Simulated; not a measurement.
# Cl2N2Ti2, PBE: a self-consistent calculation at fixed positions

Program: an electronic-structure code (development build), plane waves with its own PAW datasets. The cell is strained, with displaced atoms. It was generated, and needn't be a real material.

## Input

Lengths are in Å, energies in eV and positions fractional. Keys for the starting density, mixing and convergence are left out.

```yaml
crystal:
  lattice:
    - [3.85966, -0.042911, -0.005074]
    - [-0.035511, 3.177633, -0.056593]
    - [-0.010057, -0.135542, 7.284275]
  atoms:
    - { symbol: Cl, position: [0.007771, 0.002543, 0.345482] }
    - { symbol: Cl, position: [0.525055, 0.51328, 0.676464] }
    - { symbol: "N", position: [0.010538, 0.037434, 0.936562] }
    - { symbol: "N", position: [0.505459, 0.499497, 0.03352] }
    - { symbol: Ti, position: [0.011806, 0.524872, 0.085211] }
    - { symbol: Ti, position: [0.508286, 0.006907, 0.907188] }
kpoints:
  mp_grid: { grid: [5, 6, 3], shift: [0.0, 0.0, 0.5] }
magnetization:
  spin_polarized: false
scf:
  occupations: { method: fermi_dirac, width: 0.0126 }
  lower_state_search: "off"
hamiltonian:
  pseudopotentials: { kind: paw }
  xc: pbe
basis:
  ecutwfc: 420
```

## Result

- Free energy: -7934.1342 eV per cell, -1322.3557 eV per atom (its zero depends on the PAW datasets)
- Energy extrapolated to zero smearing: -7934.1342 eV per cell
- Valence electrons: 48
- k-points at the start of the run: 46
- Spin: not polarised

Electrons near each atom are the smooth valence density's integral over a sphere (radii in Å: Cl 1.28, N 1.02, Ti 1.40). The spheres may overlap, only waves up to 11 Å⁻¹ are summed, and the values aren't ionic charges.

| Atom | Electrons |
|---|---|
| Cl 1 | 6.24 |
| Cl 2 | 6.35 |
| N 3 | 5.16 |
| N 4 | 5.25 |
| Ti 5 | 12.02 |
| Ti 6 | 12.58 |

Long-wave Fourier components of the smooth valence density, as its integral over the cell times exp(-iG·r), in electrons:

| h k l | d, Å | Re | Im |
|---|---|---|---|
| 0 0 1 | 7.281 | 20.8 | 1.73 |
| 1 0 0 | 3.859 | -0.02 | 0.18 |
| 0 0 2 | 3.640 | 9.31 | 2.19 |
| 1 0 -1 | 3.414 | 0.59 | 12.7 |
| 1 0 1 | 3.405 | -1.70 | -13.5 |
| 0 1 0 | 3.175 | 0.01 | 0.27 |
| 0 1 -1 | 2.950 | -1.52 | -3.70 |
| 0 1 1 | 2.873 | -0.03 | 3.42 |
| 1 0 -2 | 2.652 | 0.62 | 3.02 |
| 1 0 2 | 2.644 | 0.47 | -3.79 |
| 1 -1 0 | 2.479 | -1.38 | -0.33 |
| 0 1 -2 | 2.437 | -2.31 | -18.3 |
| 0 0 3 | 2.427 | 6.95 | -0.11 |
| 1 1 0 | 2.425 | -1.49 | 0.28 |

This state isn't known to be the ground state.
